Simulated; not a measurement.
# F6Ba2Mn2, r2SCAN: a self-consistent calculation at fixed positions

Program: an electronic-structure code (development build), plane waves with its own PAW datasets. The cell is a known structure type with other elements put in, at an estimated volume. It was generated, and needn't be a real material.

## Input

Lengths are in Å, energies in eV and positions fractional. Keys for the starting density, mixing and convergence are left out.

```yaml
crystal:
  lattice:
    - [4.32239825, 4.32239825, 0.0]
    - [0.0, 4.32239825, 4.32239825]
    - [4.32239825, 0.0, 4.32239825]
  atoms:
    - { symbol: F, position: [0.0, 0.5, 0.0] }
    - { symbol: F, position: [0.5, 0.0, 0.5] }
    - { symbol: F, position: [0.0, 0.0, 0.5] }
    - { symbol: F, position: [0.5, 0.5, 0.0] }
    - { symbol: F, position: [0.0, 0.5, 0.5] }
    - { symbol: F, position: [0.5, 0.0, 0.0] }
    - { symbol: Ba, position: [0.0, 0.0, 0.0] }
    - { symbol: Ba, position: [0.5, 0.5, 0.5] }
    - { symbol: Mn, position: [0.25, 0.25, 0.25] }
    - { symbol: Mn, position: [0.75, 0.75, 0.75] }
kpoints:
  mp_grid: { grid: [4, 4, 4], shift: [0.0, 0.0, 0.0] }
magnetization:
  spin_polarized: true
scf:
  occupations: { method: fermi_dirac }
hamiltonian:
  pseudopotentials: { kind: paw }
  xc: r2scan
basis:
  ecutwfc: 500
```

## Result

- Free energy: -24606.0192 eV per cell, -2460.6019 eV per atom (its zero depends on the PAW datasets)
- Energy extrapolated to zero smearing: -24605.9031 eV per cell
- Valence electrons: 92
- k-points at the start of the run: 8
- Spin: collinear
- Total spin moment of the cell: about 9.4 μB

Electrons near each atom are the smooth valence density's integral over a sphere (radii in Å: F 0.96, Ba 1.40, Mn 1.40). The spheres may overlap, only waves up to 11 Å⁻¹ are summed, and the values aren't ionic charges. The spin moments are the program's own, from other spheres that don't overlap.

| Atom | Electrons | Spin moment, μB |
|---|---|---|
| F 1 | 6.73 | 0.06 |
| F 2 | 6.73 | 0.06 |
| F 3 | 6.73 | 0.06 |
| F 4 | 6.73 | 0.06 |
| F 5 | 6.73 | 0.06 |
| F 6 | 6.73 | 0.06 |
| Ba 7 | 7.34 | -0.01 |
| Ba 8 | 7.34 | -0.01 |
| Mn 9 | 14.16 | 4.01 |
| Mn 10 | 14.16 | 4.01 |

Long-wave Fourier components of the smooth valence density, as its integral over the cell times exp(-iG·r), in electrons:

| h k l | d, Å | Re | Im |
|---|---|---|---|
| 0 1 1 | 4.322 | -25.8 | 0.00 |
| 1 0 1 | 4.322 | -25.8 | 0.00 |
| 1 1 0 | 4.322 | -25.8 | 0.00 |
| 0 1 -1 | 3.056 | 16.9 | 0.00 |
| 1 0 -1 | 3.056 | 16.9 | 0.00 |
| 1 1 2 | 3.056 | 16.9 | 0.00 |
| 1 2 1 | 3.056 | 16.9 | 0.00 |
| 1 -1 0 | 3.056 | 16.9 | 0.00 |
| 2 1 1 | 3.056 | 16.9 | 0.00 |
| 0 0 2 | 2.495 | 15.4 | 0.00 |
| 0 2 0 | 2.495 | 15.4 | 0.00 |
| 2 0 0 | 2.495 | 15.4 | 0.00 |
| 2 2 2 | 2.495 | 15.4 | 0.00 |
| 0 2 2 | 2.161 | 45.4 | 0.00 |

This state isn't known to be the ground state.
